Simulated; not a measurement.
# Co2Nb2S8, RPBE: a self-consistent calculation at fixed positions

Program: an electronic-structure code (development build), plane waves with its own PAW datasets. The cell is a known structure type with other elements put in, at an estimated volume. It was generated, and needn't be a real material.

## Input

Lengths are in Å, energies in eV and positions fractional. Keys for the starting density, mixing and convergence are left out.

```yaml
crystal:
  lattice:
    - [0.0, 4.72122042, 0.0]
    - [7.70469055, -2.3606097, 0.0]
    - [2.48677166, 0.0, -7.83929053]
  atoms:
    - { symbol: Co, position: [0.1947, 0.3894, 0.2012] }
    - { symbol: Co, position: [0.8053, 0.6106, 0.7988] }
    - { symbol: Nb, position: [0.1023, 0.2046, 0.7709] }
    - { symbol: Nb, position: [0.8977, 0.7954, 0.2291] }
    - { symbol: S, position: [0.262, 0.524, 0.854] }
    - { symbol: S, position: [0.738, 0.476, 0.146] }
    - { symbol: S, position: [0.362, 0.724, 0.201] }
    - { symbol: S, position: [0.638, 0.276, 0.799] }
    - { symbol: S, position: [0.058, 0.116, 0.131] }
    - { symbol: S, position: [0.942, 0.884, 0.869] }
    - { symbol: S, position: [0.135, 0.27, 0.489] }
    - { symbol: S, position: [0.865, 0.73, 0.511] }
kpoints:
  mp_grid: { grid: [4, 3, 3], shift: [0.0, 0.0, 0.5] }
magnetization:
  spin_polarized: false
scf:
  occupations: { method: fermi_dirac, width: 0.0847 }
  lower_state_search: "off"
hamiltonian:
  pseudopotentials: { kind: paw }
  xc: rpbe
basis:
  ecutwfc: 420
```

## Result

- Free energy: -26629.0922 eV per cell, -2219.0910 eV per atom (its zero depends on the PAW datasets)
- Energy extrapolated to zero smearing: -26628.9949 eV per cell
- Valence electrons: 108
- k-points at the start of the run: 19
- Spin: not polarised

Electrons near each atom are the smooth valence density's integral over a sphere (radii in Å: Co 1.39, Nb 1.40, S 1.32). The spheres may overlap, only waves up to 11 Å⁻¹ are summed, and the values aren't ionic charges.

| Atom | Electrons |
|---|---|
| Co 1 | 16.45 |
| Co 2 | 16.45 |
| Nb 3 | 11.39 |
| Nb 4 | 11.39 |
| S 5 | 5.17 |
| S 6 | 5.17 |
| S 7 | 5.35 |
| S 8 | 5.35 |
| S 9 | 5.32 |
| S 10 | 5.32 |
| S 11 | 5.38 |
| S 12 | 5.38 |

Long-wave Fourier components of the smooth valence density, as its integral over the cell times exp(-iG·r), in electrons:

| h k l | d, Å | Re | Im |
|---|---|---|---|
| 0 0 1 | 7.839 | 19.0 | 0.00 |
| 0 1 0 | 7.344 | -23.6 | 0.00 |
| 0 1 1 | 6.414 | -2.36 | 0.00 |
| 0 1 -1 | 4.697 | -8.69 | 0.00 |
| 1 0 0 | 4.495 | 31.9 | 0.00 |
| 1 -1 0 | 4.495 | 31.9 | 0.00 |
| 1 0 1 | 4.065 | -14.2 | 0.00 |
| 1 -1 -1 | 4.065 | -14.2 | 0.00 |
| 0 1 2 | 3.996 | 7.51 | 0.00 |
| 0 0 2 | 3.920 | -40.3 | 0.00 |
| 0 2 1 | 3.795 | 38.3 | 0.00 |
| 1 0 -1 | 3.752 | 19.3 | 0.00 |
| 1 -1 1 | 3.752 | 19.3 | 0.00 |
| 0 2 0 | 3.672 | -14.6 | 0.00 |

This state isn't known to be the ground state.
